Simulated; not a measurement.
# CoS4Mo2, PBE with spin-orbit coupling: a self-consistent calculation at fixed positions

Program: an electronic-structure code (development build), plane waves with its own PAW datasets. The cell matches entry 2106827 of the Crystallography Open Database, at 1.018 times its volume per atom.

## Input

Lengths are in Å, energies in eV and positions fractional. Keys for the starting density, mixing and convergence are left out.

```yaml
crystal:
  lattice:
    - [0.0, 3.296245, 0.0]
    - [3.716378, -1.648123, 5.192437]
    - [2.867563, 0.0, -5.192437]
  atoms:
    - { symbol: Co, position: [0.0, 0.0, 0.0] }
    - { symbol: S, position: [0.3622, 0.7244, 0.0228] }
    - { symbol: S, position: [0.6378, 0.2756, 0.9772] }
    - { symbol: S, position: [0.1045, 0.209, 0.4411] }
    - { symbol: S, position: [0.8955, 0.791, 0.5589] }
    - { symbol: Mo, position: [0.2569, 0.5138, 0.3095] }
    - { symbol: Mo, position: [0.7431, 0.4862, 0.6905] }
kpoints:
  mp_grid: { grid: [6, 3, 4], shift: [0.0, 0.5, 0.5] }
magnetization:
  noncollinear: true
  spin_orbit: true
scf:
  occupations: { method: cold, width: 0.0179 }
hamiltonian:
  pseudopotentials: { kind: paw_fr }
  xc: pbe
basis:
  ecutwfc: 420
```

## Result

- Free energy: -18653.1628 eV per cell, -2664.7375 eV per atom (its zero depends on the PAW datasets)
- Energy extrapolated to zero smearing: -18653.1626 eV per cell
- Valence electrons: 69
- k-points at the start of the run: 36
- Spin: spinor wavefunctions, with every site's spin moment under 0.01 μB

Electrons near each atom are the smooth valence density's integral over a sphere (radii in Å: Co 1.39, S 1.32, Mo 1.40). The spheres may overlap, only waves up to 11 Å⁻¹ are summed, and the values aren't ionic charges.

| Atom | Electrons |
|---|---|
| Co 1 | 16.67 |
| S 2 | 5.45 |
| S 3 | 5.45 |
| S 4 | 5.57 |
| S 5 | 5.57 |
| Mo 6 | 12.84 |
| Mo 7 | 12.84 |

Long-wave Fourier components of the smooth valence density, as its integral over the cell times exp(-iG·r), in electrons:

| h k l | d, Å | Re | Im |
|---|---|---|---|
| 0 1 0 | 5.763 | -6.82 | 0.00 |
| 0 0 1 | 5.354 | 7.44 | 0.00 |
| 0 1 -1 | 5.192 | 19.9 | 0.00 |
| 0 1 1 | 3.281 | 17.0 | 0.00 |
| 0 2 -1 | 3.170 | 10.2 | 0.00 |
| 1 -1 0 | 3.169 | 13.0 | 0.00 |
| 1 0 0 | 3.169 | 13.0 | 0.00 |
| 0 1 -2 | 2.964 | 19.8 | 0.00 |
| 0 2 0 | 2.882 | 18.0 | 0.00 |
| 1 0 -1 | 2.881 | 21.2 | 0.00 |
| 1 -1 1 | 2.881 | 21.2 | 0.00 |
| 0 0 2 | 2.677 | 9.09 | 0.00 |
| 0 2 -2 | 2.596 | -6.13 | 0.00 |
| 1 0 1 | 2.596 | -6.89 | 0.00 |

A later search on this cell and these settings reached a state 15 meV per atom lower, so the state above isn't the ground state.
